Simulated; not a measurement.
# Ti4Re2H4, r2SCAN +U: a self-consistent calculation at fixed positions

Program: an electronic-structure code (development build), plane waves with its own PAW datasets. The cell is a known structure type with other elements put in, then strained and with its atoms displaced. It was generated, and needn't be a real material.

## Input

Lengths are in Å, energies in eV and positions fractional. Keys for the starting density, mixing and convergence are left out.

```yaml
crystal:
  lattice:
    - [5.715073, 0.11262, 0.058871]
    - [0.11262, 5.670763, 0.166461]
    - [0.031831, 0.090004, 3.214996]
  atoms:
    - { symbol: Ti, position: [0.180966, 0.682564, 0.519104] }
    - { symbol: Ti, position: [0.32448, 0.172695, 0.487525] }
    - { symbol: Ti, position: [0.820222, 0.316847, 0.497855] }
    - { symbol: Ti, position: [0.674951, 0.8244, 0.499344] }
    - { symbol: Re, position: [0.003144, 0.99555, 0.992328] }
    - { symbol: Re, position: [0.503429, 0.496478, 0.003578] }
    - { symbol: H, position: [0.384571, 0.884866, 0.002598] }
    - { symbol: H, position: [0.112725, 0.383281, 0.010445] }
    - { symbol: H, position: [0.617717, 0.117248, 0.002141] }
    - { symbol: H, position: [0.88923, 0.618677, 0.009022] }
kpoints:
  mp_grid: { grid: [3, 3, 6], shift: [0.0, 0.0, 0.5] }
magnetization:
  spin_polarized: false
scf:
  occupations: { method: fermi_dirac }
  lower_state_search: "off"
hamiltonian:
  pseudopotentials: { kind: paw }
  xc: r2scan
  hubbard:
    projectors: all-electron-ortho-atomic
    sites:
      - { species: Re, l: d, u: 1.96, j: 0.44 }
      - { species: Ti, l: d, u: 2.76, j: 0.61 }
basis:
  ecutwfc: 500
```

## Result

- Free energy: -31829.8806 eV per cell, -3182.9881 eV per atom (its zero depends on the PAW datasets)
- Energy extrapolated to zero smearing: -31829.7816 eV per cell
- Valence electrons: 82
- k-points at the start of the run: 27
- Spin: not polarised

Electrons near each atom are the smooth valence density's integral over a sphere (radii in Å: Ti 1.40, Re 1.40, H 0.66). The spheres may overlap, only waves up to 11 Å⁻¹ are summed, and the values aren't ionic charges.

| Atom | Electrons |
|---|---|
| Ti 1 | 11.22 |
| Ti 2 | 11.18 |
| Ti 3 | 11.21 |
| Ti 4 | 11.15 |
| Re 5 | 14.05 |
| Re 6 | 14.03 |
| H 7 | 0.61 |
| H 8 | 0.60 |
| H 9 | 0.61 |
| H 10 | 0.60 |

Eigenvalues of the Hubbard occupation matrices (for one spin):

- Ti 1 3d: 0.11 0.23 0.26 0.38 0.48
- Ti 2 3d: 0.11 0.22 0.26 0.37 0.51
- Ti 3 3d: 0.11 0.23 0.27 0.38 0.48
- Ti 4 3d: 0.11 0.22 0.26 0.37 0.51
- Re 5 5d: 0.48 0.49 0.73 0.74 0.75
- Re 6 5d: 0.48 0.49 0.72 0.74 0.75

Long-wave Fourier components of the smooth valence density, as its integral over the cell times exp(-iG·r), in electrons:

| h k l | d, Å | Re | Im |
|---|---|---|---|
| 1 0 0 | 5.711 | -0.56 | -0.03 |
| 0 1 0 | 5.661 | 1.01 | 0.14 |
| 1 1 0 | 4.101 | 13.8 | -0.10 |
| 1 -1 0 | 3.945 | 12.2 | -0.96 |
| 0 0 1 | 3.211 | -10.3 | 0.31 |
| 0 1 1 | 2.863 | -2.08 | 0.05 |
| 2 0 0 | 2.856 | -1.16 | -0.63 |
| 0 2 0 | 2.830 | -1.44 | 0.60 |
| 1 0 1 | 2.821 | 0.84 | 1.08 |
| 1 0 -1 | 2.777 | 0.10 | -1.08 |
| 0 1 -1 | 2.727 | 0.57 | 0.00 |
| 1 1 1 | 2.597 | 16.5 | 1.53 |
| 2 1 0 | 2.590 | 16.5 | 0.11 |
| 1 2 0 | 2.576 | -16.7 | -0.05 |

This state isn't known to be the ground state.
